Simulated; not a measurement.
# NaBa2PbO6, PBE: a self-consistent calculation at fixed positions

Program: an electronic-structure code (development build), plane waves with its own PAW datasets. The cell is a known structure type with other elements put in, then strained and with its atoms displaced. It was generated, and needn't be a real material.

## Input

Lengths are in Å, energies in eV and positions fractional. Keys for the starting density, mixing and convergence are left out.

```yaml
crystal:
  lattice:
    - [-0.262223, 4.29134, 4.33737]
    - [4.158071, -0.061148, 4.136294]
    - [4.173871, 4.106064, -0.076947]
  atoms:
    - { symbol: Na, position: [0.542283, 0.453128, 0.480009] }
    - { symbol: Ba, position: [0.232346, 0.222774, 0.280371] }
    - { symbol: Ba, position: [0.77587, 0.726121, 0.755929] }
    - { symbol: Pb, position: [0.029781, 0.981019, 0.995518] }
    - { symbol: O, position: [0.74317, 0.233765, 0.230257] }
    - { symbol: O, position: [0.216759, 0.756319, 0.269713] }
    - { symbol: O, position: [0.24063, 0.734643, 0.799108] }
    - { symbol: O, position: [0.741161, 0.215266, 0.784249] }
    - { symbol: O, position: [0.217672, 0.290623, 0.763948] }
    - { symbol: O, position: [0.79556, 0.73146, 0.237141] }
kpoints:
  mp_grid: { grid: [4, 4, 4], shift: [0.0, 0.5, 0.5] }
magnetization:
  spin_polarized: false
scf:
  occupations: { method: fermi_dirac }
  lower_state_search: "off"
hamiltonian:
  pseudopotentials: { kind: paw }
  xc: pbe
basis:
  ecutwfc: 420
```

## Result

- Free energy: -28693.7254 eV per cell, -2869.3725 eV per atom (its zero depends on the PAW datasets)
- Energy extrapolated to zero smearing: -28693.5503 eV per cell
- Valence electrons: 79
- k-points at the start of the run: 32
- Spin: not polarised

Electrons near each atom are the smooth valence density's integral over a sphere (radii in Å: Na 1.40, Ba 1.40, Pb 1.40, O 0.95). The spheres may overlap, only waves up to 11 Å⁻¹ are summed, and the values aren't ionic charges.

| Atom | Electrons |
|---|---|
| Na 1 | 8.81 |
| Ba 2 | 7.34 |
| Ba 3 | 7.35 |
| Pb 4 | 12.82 |
| O 5 | 5.53 |
| O 6 | 5.61 |
| O 7 | 5.62 |
| O 8 | 5.51 |
| O 9 | 5.53 |
| O 10 | 5.54 |

Long-wave Fourier components of the smooth valence density, as its integral over the cell times exp(-iG·r), in electrons:

| h k l | d, Å | Re | Im |
|---|---|---|---|
| 1 0 0 | 5.176 | 8.42 | 0.03 |
| 0 0 1 | 4.885 | 5.56 | -0.86 |
| 0 1 0 | 4.864 | 2.45 | -0.71 |
| 1 1 1 | 4.771 | 3.76 | -1.49 |
| 0 1 1 | 4.285 | 15.7 | 2.31 |
| 1 1 0 | 4.267 | 16.5 | 3.15 |
| 1 0 1 | 4.223 | 16.3 | -1.54 |
| 1 0 -1 | 3.125 | 12.2 | -1.84 |
| 1 -1 0 | 3.096 | 10.3 | -6.96 |
| 2 1 1 | 3.042 | 12.1 | -1.82 |
| 0 1 -1 | 2.963 | 11.4 | 3.56 |
| 1 2 1 | 2.932 | 11.1 | 6.08 |
| 1 1 2 | 2.926 | 11.9 | 1.44 |
| 1 -1 -1 | 2.676 | 3.67 | 2.26 |

This state isn't known to be the ground state.
